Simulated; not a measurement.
# Nb2Br8, PBE: a self-consistent calculation at fixed positions

Program: an electronic-structure code (development build), plane waves with its own PAW datasets. The cell is strained, with displaced atoms. It was generated, and needn't be a real material.

## Input

Lengths are in Å, energies in eV and positions fractional. Keys for the starting density, mixing and convergence are left out.

```yaml
crystal:
  lattice:
    - [0.11365, 7.363434, -0.007718]
    - [4.086108, -3.621466, 4.80973]
    - [4.531338, 3.757741, -4.782103]
  atoms:
    - { symbol: Nb, position: [0.253314, 0.013678, 0.976392] }
    - { symbol: Nb, position: [0.797827, 0.010052, 0.019382] }
    - { symbol: Br, position: [0.222337, 0.234506, 0.833756] }
    - { symbol: Br, position: [0.773673, 0.685302, 0.157142] }
    - { symbol: Br, position: [0.348895, 0.761795, 0.705869] }
    - { symbol: Br, position: [0.240026, 0.268583, 0.322885] }
    - { symbol: Br, position: [0.736933, 0.251948, 0.311308] }
    - { symbol: Br, position: [0.784118, 0.778372, 0.688867] }
    - { symbol: Br, position: [0.723265, 0.240416, 0.794843] }
    - { symbol: Br, position: [0.325563, 0.832082, 0.180348] }
kpoints:
  mp_grid: { grid: [3, 3, 3], shift: [0.5, 0.0, 0.0] }
magnetization:
  spin_polarized: false
scf:
  occupations: { method: fermi_dirac }
  lower_state_search: "off"
hamiltonian:
  pseudopotentials: { kind: paw }
  xc: pbe
basis:
  ecutwfc: 420
```

## Result

- Free energy: -31377.1984 eV per cell, -3137.7198 eV per atom (its zero depends on the PAW datasets)
- Energy extrapolated to zero smearing: -31377.1892 eV per cell
- Valence electrons: 82
- k-points at the start of the run: 14
- Spin: not polarised

Electrons near each atom are the smooth valence density's integral over a sphere (radii in Å: Nb 1.40, Br 1.40). The spheres may overlap, only waves up to 11 Å⁻¹ are summed, and the values aren't ionic charges.

| Atom | Electrons |
|---|---|
| Nb 1 | 11.30 |
| Nb 2 | 11.21 |
| Br 3 | 6.25 |
| Br 4 | 5.98 |
| Br 5 | 6.16 |
| Br 6 | 6.04 |
| Br 7 | 6.15 |
| Br 8 | 6.07 |
| Br 9 | 6.02 |
| Br 10 | 6.10 |

Long-wave Fourier components of the smooth valence density, as its integral over the cell times exp(-iG·r), in electrons:

| h k l | d, Å | Re | Im |
|---|---|---|---|
| 0 0 1 | 6.507 | 23.3 | 1.07 |
| 0 1 0 | 6.308 | 23.8 | -2.78 |
| 1 -1 1 | 5.844 | 1.71 | -1.81 |
| 1 0 0 | 5.832 | -0.87 | 1.01 |
| 1 0 1 | 5.683 | 4.38 | -1.80 |
| 1 -1 0 | 5.511 | 3.03 | -0.45 |
| 0 1 -1 | 4.793 | 20.6 | -2.16 |
| 0 1 1 | 4.305 | 16.3 | 1.90 |
| 1 -1 2 | 3.705 | 8.38 | -0.39 |
| 2 -1 1 | 3.680 | -12.6 | 5.97 |
| 1 0 -1 | 3.650 | 0.90 | -0.28 |
| 1 1 0 | 3.624 | -0.15 | -5.25 |
| 1 -2 1 | 3.584 | 3.39 | 8.60 |
| 1 0 2 | 3.541 | 12.0 | -0.39 |

This state isn't known to be the ground state.
